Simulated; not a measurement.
# MgPNi3, r2SCAN: a self-consistent calculation at fixed positions

Program: an electronic-structure code (development build), plane waves with its own PAW datasets. The cell is a known structure type with other elements put in, at an estimated volume. It was generated, and needn't be a real material.

## Input

Lengths are in Å, energies in eV and positions fractional. Keys for the starting density, mixing and convergence are left out.

```yaml
crystal:
  lattice:
    - [4.03025973, 0.0, 0.0]
    - [0.0, 4.03025973, 0.0]
    - [0.0, 0.0, 4.03025973]
  atoms:
    - { symbol: Mg, position: [0.0, 0.0, 0.0] }
    - { symbol: P, position: [0.5, 0.5, 0.5] }
    - { symbol: Ni, position: [0.0, 0.5, 0.5] }
    - { symbol: Ni, position: [0.5, 0.0, 0.5] }
    - { symbol: Ni, position: [0.5, 0.5, 0.0] }
kpoints:
  mp_grid: { grid: [5, 5, 5], shift: [0.0, 0.0, 0.0] }
magnetization:
  spin_polarized: false
scf:
  occupations: { method: tetrahedron }
  lower_state_search: "off"
hamiltonian:
  pseudopotentials: { kind: paw }
  xc: r2scan
basis:
  ecutwfc: 500
```

## Result

- Free energy: -20222.1555 eV per cell, -4044.4311 eV per atom (its zero depends on the PAW datasets)
- Valence electrons: 69
- k-points at the start of the run: 10
- Spin: not polarised

Electrons near each atom are the smooth valence density's integral over a sphere (radii in Å: Mg 1.40, P 1.39, Ni 1.38). The spheres may overlap, only waves up to 11 Å⁻¹ are summed, and the values aren't ionic charges.

| Atom | Electrons |
|---|---|
| Mg 1 | 8.82 |
| P 2 | 6.88 |
| Ni 3 | 18.11 |
| Ni 4 | 18.11 |
| Ni 5 | 18.11 |

Long-wave Fourier components of the smooth valence density, as its integral over the cell times exp(-iG·r), in electrons:

| h k l | d, Å | Re | Im |
|---|---|---|---|
| 0 0 1 | 4.030 | -10.2 | 0.00 |
| 0 1 0 | 4.030 | -10.2 | 0.00 |
| 1 0 0 | 4.030 | -10.2 | 0.00 |
| 0 1 1 | 2.850 | -4.83 | 0.00 |
| 0 1 -1 | 2.850 | -4.83 | 0.00 |
| 1 0 1 | 2.850 | -4.83 | 0.00 |
| 1 0 -1 | 2.850 | -4.83 | 0.00 |
| 1 1 0 | 2.850 | -4.83 | 0.00 |
| 1 -1 0 | 2.850 | -4.83 | 0.00 |
| 1 1 1 | 2.327 | 40.7 | 0.00 |
| 1 1 -1 | 2.327 | 40.7 | 0.00 |
| 1 -1 1 | 2.327 | 40.7 | 0.00 |
| 1 -1 -1 | 2.327 | 40.7 | 0.00 |
| 0 0 2 | 2.015 | 37.8 | 0.00 |

This state isn't known to be the ground state.
